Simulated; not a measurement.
# Hg8Ba2, r2SCAN with spin-orbit coupling: a self-consistent calculation at fixed positions

Program: an electronic-structure code (development build), plane waves with its own PAW datasets. The cell is a known structure type with other elements put in, at an estimated volume. It was generated, and needn't be a real material.

## Input

Lengths are in Å, energies in eV and positions fractional. Keys for the starting density, mixing and convergence are left out.

```yaml
crystal:
  lattice:
    - [0.0, 5.125426, 0.0]
    - [5.942468, -2.562713, 0.0]
    - [-1.582733, 2.562713, -8.938778]
  atoms:
    - { symbol: Hg, position: [0.40451, 0.25814, 0.44912] }
    - { symbol: Hg, position: [0.59549, 0.74186, 0.55088] }
    - { symbol: Hg, position: [0.15147, 0.26137, 0.95843] }
    - { symbol: Hg, position: [0.84853, 0.73863, 0.04157] }
    - { symbol: Hg, position: [0.12513, 0.92911, 0.67885] }
    - { symbol: Hg, position: [0.87487, 0.07089, 0.32115] }
    - { symbol: Hg, position: [0.55169, 0.21847, 0.11509] }
    - { symbol: Hg, position: [0.44831, 0.78153, 0.88491] }
    - { symbol: Ba, position: [0.18161, 0.65051, 0.28729] }
    - { symbol: Ba, position: [0.81839, 0.34949, 0.71271] }
kpoints:
  mp_grid: { grid: [4, 3, 2], shift: [0.0, 0.5, 0.0] }
magnetization:
  noncollinear: true
  spin_orbit: true
scf:
  occupations: { method: fermi_dirac }
hamiltonian:
  pseudopotentials: { kind: paw_fr }
  xc: r2scan
basis:
  ecutwfc: 500
```

## Result

- Free energy: -122330.0069 eV per cell, -12233.0007 eV per atom (its zero depends on the PAW datasets)
- Energy extrapolated to zero smearing: -122329.9196 eV per cell
- Valence electrons: 180
- k-points at the start of the run: 14
- Spin: spinor wavefunctions, with every site's spin moment under 0.01 μB

Electrons near each atom are the smooth valence density's integral over a sphere (radii in Å: Hg 1.40, Ba 1.40). The spheres may overlap, only waves up to 11 Å⁻¹ are summed, and the values aren't ionic charges.

| Atom | Electrons |
|---|---|
| Hg 1 | 18.65 |
| Hg 2 | 18.65 |
| Hg 3 | 18.62 |
| Hg 4 | 18.62 |
| Hg 5 | 18.63 |
| Hg 6 | 18.63 |
| Hg 7 | 18.59 |
| Hg 8 | 18.59 |
| Ba 9 | 7.35 |
| Ba 10 | 7.35 |

Long-wave Fourier components of the smooth valence density, as its integral over the cell times exp(-iG·r), in electrons:

| h k l | d, Å | Re | Im |
|---|---|---|---|
| 0 0 1 | 8.939 | 8.61 | 0.00 |
| 0 1 0 | 5.851 | 25.8 | 0.00 |
| 0 1 -1 | 5.341 | 19.5 | 0.00 |
| 1 0 0 | 4.621 | -10.8 | 0.00 |
| 1 -1 1 | 4.621 | -10.8 | 0.00 |
| 0 1 1 | 4.546 | -32.9 | 0.00 |
| 0 0 2 | 4.469 | 27.0 | 0.00 |
| 1 0 1 | 4.465 | 27.4 | 0.00 |
| 1 -1 0 | 4.465 | 27.4 | 0.00 |
| 0 1 -2 | 3.894 | -24.1 | 0.00 |
| 1 0 -1 | 3.820 | -8.81 | 0.00 |
| 1 -1 2 | 3.820 | -8.81 | 0.00 |
| 1 0 2 | 3.568 | -5.69 | 0.00 |
| 1 -1 -1 | 3.568 | -5.68 | 0.00 |

This state isn't known to be the ground state.
